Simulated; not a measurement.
# NiO5As2, revPBE: a self-consistent calculation at fixed positions

Program: an electronic-structure code (development build), plane waves with its own PAW datasets. The system is an isolated atom, molecule or cluster in a periodic box.

## Input

Lengths are in Å, energies in eV and positions fractional. Keys for the starting density, mixing and convergence are left out.

```yaml
crystal:
  lattice:
    - [14.415107, 0.0, 0.0]
    - [0.0, 17.18452, 0.0]
    - [0.0, 0.0, 16.229982]
  atoms:
    - { symbol: Ni, position: [0.440721038, 0.478456493, 0.364478964], spin: 2 }
    - { symbol: O, position: [0.410367202, 0.437640358, 0.481424769] }
    - { symbol: As, position: [0.49092963, 0.429210027, 0.548480988] }
    - { symbol: O, position: [0.589632798, 0.469670947, 0.523934157] }
    - { symbol: O, position: [0.511408271, 0.344233482, 0.580810892] }
    - { symbol: O, position: [0.460034261, 0.480209436, 0.635521036] }
    - { symbol: O, position: [0.494724616, 0.569123239, 0.421247664] }
    - { symbol: As, position: [0.484735619, 0.655766518, 0.383224293] }
kpoints:
  mp_grid: { grid: [1, 1, 1], shift: [0.0, 0.0, 0.0] }
magnetization:
  spin_polarized: true
scf:
  occupations: { method: cold, width: 0.0107 }
hamiltonian:
  pseudopotentials: { kind: paw }
  xc: revpbe
basis:
  ecutwfc: 420
```

## Result

- Free energy: -18394.2424 eV per cell, -2299.2803 eV per atom (its zero depends on the PAW datasets)
- Energy extrapolated to zero smearing: -18394.2424 eV per cell
- Valence electrons: 78
- k-points at the start of the run: 1
- Spin: collinear
- Total spin moment of the cell: about 2.0 μB

Electrons near each atom are the smooth valence density's integral over a sphere (radii in Å: Ni 1.38, O 0.95, As 1.40). The spheres may overlap, only waves up to 11 Å⁻¹ are summed, and the values aren't ionic charges. The spin moments are the program's own, from other spheres that don't overlap.

| Atom | Electrons | Spin moment, μB |
|---|---|---|
| Ni 1 | 17.08 | 0.98 |
| O 2 | 5.81 | 0.14 |
| As 3 | 17.79 | -0.01 |
| O 4 | 5.66 | 0.39 |
| O 5 | 5.73 | 0.36 |
| O 6 | 5.50 | 0.63 |
| O 7 | 5.72 | -0.03 |
| As 8 | 14.58 | -0.09 |

Long-wave Fourier components of the smooth valence density, as its integral over the cell times exp(-iG·r), in electrons:

| h k l | d, Å | Re | Im |
|---|---|---|---|
| 0 1 0 | 17.184 | -65.2 | -3.40 |
| 0 0 1 | 16.230 | -62.9 | -13.4 |
| 1 0 0 | 14.415 | -73.2 | -9.75 |
| 0 1 1 | 11.799 | 64.8 | 15.2 |
| 0 1 -1 | 11.799 | 40.5 | -5.71 |
| 1 1 0 | 11.044 | 60.4 | 11.6 |
| 1 -1 0 | 11.044 | 61.2 | 6.22 |
| 1 0 1 | 10.778 | 53.6 | 19.2 |
| 1 0 -1 | 10.778 | 64.4 | -5.85 |
| 1 1 1 | 9.131 | -55.8 | -19.7 |
| 1 1 -1 | 9.131 | -41.4 | -0.41 |
| 1 -1 1 | 9.131 | -32.6 | -11.6 |
| 1 -1 -1 | 9.131 | -66.2 | 7.67 |
| 0 2 0 | 8.592 | 36.9 | 11.2 |

This state isn't known to be the ground state.
